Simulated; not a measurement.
# Rb2Au2Se2, a composed functional: a self-consistent calculation at fixed positions

Program: an electronic-structure code (development build), plane waves with its own PAW datasets. The cell is a known structure type with other elements put in, at an estimated volume. It was generated, and needn't be a real material.

## Input

Lengths are in Å, energies in eV and positions fractional. Keys for the starting density, mixing and convergence are left out.

```yaml
crystal:
  lattice:
    - [3.343784, 4.089197, 0.0]
    - [3.343784, -4.089197, 0.0]
    - [0.0, 0.0, -6.644253]
  atoms:
    - { symbol: Rb, position: [0.3753, 0.6247, 0.75] }
    - { symbol: Rb, position: [0.6247, 0.3753, 0.25] }
    - { symbol: Au, position: [0.0, 0.0, 0.0] }
    - { symbol: Au, position: [0.0, 0.0, 0.5] }
    - { symbol: Se, position: [0.8, 0.2, 0.75] }
    - { symbol: Se, position: [0.2, 0.8, 0.25] }
kpoints:
  mp_grid: { grid: [4, 4, 3], shift: [0.5, 0.5, 0.5] }
magnetization:
  spin_polarized: false
scf:
  occupations: { method: gaussian, width: 0.1902 }
  lower_state_search: "off"
hamiltonian:
  pseudopotentials: { kind: paw }
  xc: { exchange: r2scan, correlation: pbesol }
total_charge: 1
basis:
  ecutwfc: 500
```

## Result

- Free energy: -43904.0194 eV per cell, -7317.3366 eV per atom (its zero depends on the PAW datasets)
- Energy extrapolated to zero smearing: -43903.9931 eV per cell
- Valence electrons: 87
- k-points at the start of the run: 12
- Spin: not polarised

Electrons near each atom are the smooth valence density's integral over a sphere (radii in Å: Rb 1.40, Au 1.40, Se 1.40). The spheres may overlap, only waves up to 11 Å⁻¹ are summed, and the values aren't ionic charges.

| Atom | Electrons |
|---|---|
| Rb 1 | 7.46 |
| Rb 2 | 7.46 |
| Au 3 | 17.95 |
| Au 4 | 17.95 |
| Se 5 | 15.25 |
| Se 6 | 15.25 |

Long-wave Fourier components of the smooth valence density, as its integral over the cell times exp(-iG·r), in electrons:

| h k l | d, Å | Re | Im |
|---|---|---|---|
| 0 1 0 | 5.177 | 31.2 | 0.00 |
| 1 0 0 | 5.177 | 31.2 | 0.00 |
| 1 -1 0 | 4.089 | 8.18 | 0.00 |
| 0 1 1 | 4.084 | 16.3 | 0.00 |
| 0 1 -1 | 4.084 | -16.3 | 0.00 |
| 1 0 1 | 4.084 | -16.3 | 0.00 |
| 1 0 -1 | 4.084 | 16.3 | 0.00 |
| 1 -1 1 | 3.482 | -23.7 | 0.00 |
| 1 -1 -1 | 3.482 | 23.7 | 0.00 |
| 1 1 0 | 3.344 | 58.1 | 0.00 |
| 0 0 2 | 3.322 | -7.19 | 0.00 |
| 0 1 2 | 2.796 | 21.0 | 0.00 |
| 0 1 -2 | 2.796 | 21.0 | 0.00 |
| 1 0 2 | 2.796 | 21.0 | 0.00 |

This state isn't known to be the ground state.
